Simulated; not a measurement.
# ZrF6Cs2, r2SCAN: a self-consistent calculation at fixed positions

Program: an electronic-structure code (development build), plane waves with its own PAW datasets. The cell is strained, with displaced atoms. It was generated, and needn't be a real material.

## Input

Lengths are in Å, energies in eV and positions fractional. Keys for the starting density, mixing and convergence are left out.

```yaml
crystal:
  lattice:
    - [3.081722, 5.537354, -0.025665]
    - [-3.1959, 5.603275, 0.084693]
    - [-0.086255, 0.026636, 5.235372]
  atoms:
    - { symbol: Zr, position: [0.99276, 0.997542, 0.99829] }
    - { symbol: F, position: [0.160121, 0.675837, 0.199802] }
    - { symbol: F, position: [0.167048, 0.158881, 0.196562] }
    - { symbol: F, position: [0.675401, 0.163635, 0.200358] }
    - { symbol: F, position: [0.835881, 0.318859, 0.801669] }
    - { symbol: F, position: [0.31681, 0.838014, 0.798916] }
    - { symbol: F, position: [0.851551, 0.829352, 0.80984] }
    - { symbol: Cs, position: [0.330116, 0.333154, 0.687544] }
    - { symbol: Cs, position: [0.659894, 0.661852, 0.308723] }
kpoints:
  mp_grid: { grid: [4, 3, 4], shift: [0.0, 0.5, 0.5] }
magnetization:
  spin_polarized: false
scf:
  occupations: { method: fermi_dirac }
  lower_state_search: "off"
hamiltonian:
  pseudopotentials: { kind: paw }
  xc: r2scan
basis:
  ecutwfc: 500
```

## Result

- Free energy: -20440.9025 eV per cell, -2271.2114 eV per atom (its zero depends on the PAW datasets)
- Energy extrapolated to zero smearing: -20440.9025 eV per cell
- Valence electrons: 72
- k-points at the start of the run: 24
- Spin: not polarised

Electrons near each atom are the smooth valence density's integral over a sphere (radii in Å: Zr 1.40, F 0.96, Cs 1.40). The spheres may overlap, only waves up to 11 Å⁻¹ are summed, and the values aren't ionic charges.

| Atom | Electrons |
|---|---|
| Zr 1 | 10.28 |
| F 2 | 6.74 |
| F 3 | 6.72 |
| F 4 | 6.74 |
| F 5 | 6.75 |
| F 6 | 6.73 |
| F 7 | 6.75 |
| Cs 8 | 6.69 |
| Cs 9 | 6.69 |

Long-wave Fourier components of the smooth valence density, as its integral over the cell times exp(-iG·r), in electrons:

| h k l | d, Å | Re | Im |
|---|---|---|---|
| 1 1 0 | 5.569 | 11.6 | 0.70 |
| 0 1 0 | 5.515 | 10.5 | 0.14 |
| 1 0 0 | 5.419 | 11.1 | -0.33 |
| 0 0 1 | 5.233 | 17.1 | -0.09 |
| 0 1 1 | 3.864 | 9.12 | 0.42 |
| 1 1 1 | 3.832 | 13.1 | 1.26 |
| 1 0 -1 | 3.811 | 13.5 | -0.37 |
| 1 1 -1 | 3.795 | 8.84 | 0.24 |
| 0 1 -1 | 3.732 | 13.6 | 0.35 |
| 1 0 1 | 3.719 | 9.31 | 1.47 |
| 1 2 0 | 3.224 | 1.62 | 0.37 |
| 2 1 0 | 3.167 | 1.49 | 2.05 |
| 1 -1 0 | 3.137 | 1.27 | -1.09 |
| 2 2 0 | 2.785 | -12.7 | 0.27 |

This state isn't known to be the ground state.
